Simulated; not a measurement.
# Zn2C2O6, PBE: a self-consistent calculation at fixed positions

Program: an electronic-structure code (development build), plane waves with its own PAW datasets. The cell matches entry 9000099 of the Crystallography Open Database, at 1.031 times its volume per atom.

## Input

Lengths are in Å, energies in eV and positions fractional. Keys for the starting density, mixing and convergence are left out.

```yaml
crystal:
  lattice:
    - [4.700073, 0.0, 0.0]
    - [-2.350036, 4.070389, 0.0]
    - [-2.350036, 1.356796, 5.059215]
  atoms:
    - { symbol: Zn, position: [0.0, 0.0, 0.0] }
    - { symbol: Zn, position: [0.5, 0.5, 0.5] }
    - { symbol: C, position: [0.25, 0.75, 0.75] }
    - { symbol: C, position: [0.75, 0.25, 0.25] }
    - { symbol: O, position: [0.5264, 0.75, 0.75] }
    - { symbol: O, position: [0.25, 0.0264, 0.75] }
    - { symbol: O, position: [0.9736, 0.4736, 0.75] }
    - { symbol: O, position: [0.4736, 0.25, 0.25] }
    - { symbol: O, position: [0.75, 0.9736, 0.25] }
    - { symbol: O, position: [0.0264, 0.5264, 0.25] }
kpoints:
  mp_grid: { grid: [5, 5, 4], shift: [0.0, 0.0, 0.0] }
magnetization:
  spin_polarized: false
scf:
  occupations: { method: fermi_dirac }
  lower_state_search: "off"
hamiltonian:
  pseudopotentials: { kind: paw }
  xc: pbe
basis:
  ecutwfc: 420
```

## Result

- Free energy: -10543.7845 eV per cell, -1054.3785 eV per atom (its zero depends on the PAW datasets)
- Energy extrapolated to zero smearing: -10543.7845 eV per cell
- Valence electrons: 68
- k-points at the start of the run: 33
- Spin: not polarised

Electrons near each atom are the smooth valence density's integral over a sphere (radii in Å: Zn 1.40, C 1.06, O 0.95). The spheres may overlap, only waves up to 11 Å⁻¹ are summed, and the values aren't ionic charges.

| Atom | Electrons |
|---|---|
| Zn 1 | 11.37 |
| Zn 2 | 11.37 |
| C 3 | 5.79 |
| C 4 | 5.79 |
| O 5 | 5.96 |
| O 6 | 5.96 |
| O 7 | 5.96 |
| O 8 | 5.96 |
| O 9 | 5.96 |
| O 10 | 5.96 |

Long-wave Fourier components of the smooth valence density, as its integral over the cell times exp(-iG·r), in electrons:

| h k l | d, Å | Re | Im |
|---|---|---|---|
| 1 0 -1 | 3.587 | 6.91 | 0.00 |
| 1 -1 0 | 3.587 | 6.91 | 0.00 |
| 0 1 1 | 3.587 | 6.91 | 0.00 |
| 1 0 1 | 2.776 | 25.3 | 0.00 |
| 1 -1 -2 | 2.776 | 25.3 | 0.00 |
| 0 1 -1 | 2.776 | 25.3 | 0.00 |
| 0 0 2 | 2.530 | -11.7 | 0.00 |
| 2 -1 -1 | 2.350 | 8.05 | 0.00 |
| 1 -2 -1 | 2.350 | 8.05 | 0.00 |
| 1 1 0 | 2.350 | 8.05 | 0.00 |
| 1 -2 0 | 2.131 | 15.1 | 0.00 |
| 1 -2 -2 | 2.131 | -15.1 | 0.00 |
| 2 -1 0 | 2.131 | -15.1 | 0.00 |
| 2 -1 -2 | 2.131 | 15.1 | 0.00 |

This state isn't known to be the ground state.
